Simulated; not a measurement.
# O4F4In4N, a composed functional: a self-consistent calculation at fixed positions

Program: an electronic-structure code (development build), plane waves with its own PAW datasets. The cell is a crystal's, with a point defect. It was generated, and needn't be a real material.

## Input

Lengths are in Å, energies in eV and positions fractional. Keys for the starting density, mixing and convergence are left out.

```yaml
crystal:
  lattice:
    - [-4.124933, -0.001783, 3.472382]
    - [4.118064, -0.00128, 3.464229]
    - [-0.003128, 5.021739, 3.466089]
  atoms:
    - { symbol: O, position: [0.733649, 0.965129, 0.550253] }
    - { symbol: O, position: [0.017777, 0.297394, 0.96689] }
    - { symbol: O, position: [0.257863, 0.010982, 0.46306] }
    - { symbol: O, position: [0.954774, 0.712857, 0.070412] }
    - { symbol: F, position: [0.513305, 0.543872, 0.011117] }
    - { symbol: F, position: [0.016244, 0.513267, 0.4655] }
    - { symbol: F, position: [0.521072, 0.531231, 0.451049] }
    - { symbol: F, position: [0.475525, 0.993896, 0.018906] }
    - { symbol: In, position: [0.675917, 0.359125, 0.26115] }
    - { symbol: In, position: [0.086375, 0.907583, 0.260079] }
    - { symbol: In, position: [0.356421, 0.699483, 0.720465] }
    - { symbol: In, position: [0.933836, 0.089068, 0.747419] }
    - { symbol: "N", position: [0.655854, 0.378831, 0.708232] }
kpoints:
  mp_grid: { grid: [4, 4, 4], shift: [0.0, 0.5, 0.0] }
magnetization:
  spin_polarized: false
scf:
  occupations: { method: cold, width: 0.0431 }
  lower_state_search: "off"
hamiltonian:
  pseudopotentials: { kind: paw }
  xc: { exchange: { pbe: 0.42, rpbe: 0.58 }, correlation: lda }
basis:
  ecutwfc: 420
```

## Result

- Free energy: -28593.2149 eV per cell, -2199.4781 eV per atom (its zero depends on the PAW datasets)
- Energy extrapolated to zero smearing: -28593.2138 eV per cell
- Valence electrons: 109
- k-points at the start of the run: 32
- Spin: not polarised

Electrons near each atom are the smooth valence density's integral over a sphere (radii in Å: O 0.95, F 0.96, In 1.40, N 1.02). The spheres may overlap, only waves up to 11 Å⁻¹ are summed, and the values aren't ionic charges.

| Atom | Electrons |
|---|---|
| O 1 | 5.84 |
| O 2 | 5.72 |
| O 3 | 5.82 |
| O 4 | 5.89 |
| F 5 | 6.80 |
| F 6 | 6.84 |
| F 7 | 6.90 |
| F 8 | 6.82 |
| In 9 | 12.40 |
| In 10 | 12.19 |
| In 11 | 11.80 |
| In 12 | 11.58 |
| N 13 | 4.48 |

Long-wave Fourier components of the smooth valence density, as its integral over the cell times exp(-iG·r), in electrons:

| h k l | d, Å | Re | Im |
|---|---|---|---|
| 0 0 1 | 5.023 | -4.17 | -1.28 |
| 1 0 0 | 4.698 | 1.72 | 4.20 |
| 1 0 1 | 4.695 | 1.29 | -2.30 |
| 0 1 0 | 4.690 | -0.17 | 3.69 |
| 0 1 1 | 4.688 | 0.39 | 2.48 |
| 1 -1 0 | 4.122 | -0.35 | -4.47 |
| 1 1 1 | 3.468 | -2.72 | 1.24 |
| 1 -1 -1 | 3.187 | 29.1 | 1.89 |
| 1 -1 1 | 3.186 | -29.6 | -0.12 |
| 1 1 0 | 2.855 | 25.2 | -9.47 |
| 1 1 2 | 2.853 | -27.5 | 0.59 |
| 1 0 -1 | 2.834 | -1.79 | 2.33 |
| 0 1 -1 | 2.832 | -0.07 | -4.10 |
| 1 0 2 | 2.832 | -3.28 | -0.53 |

This state isn't known to be the ground state.
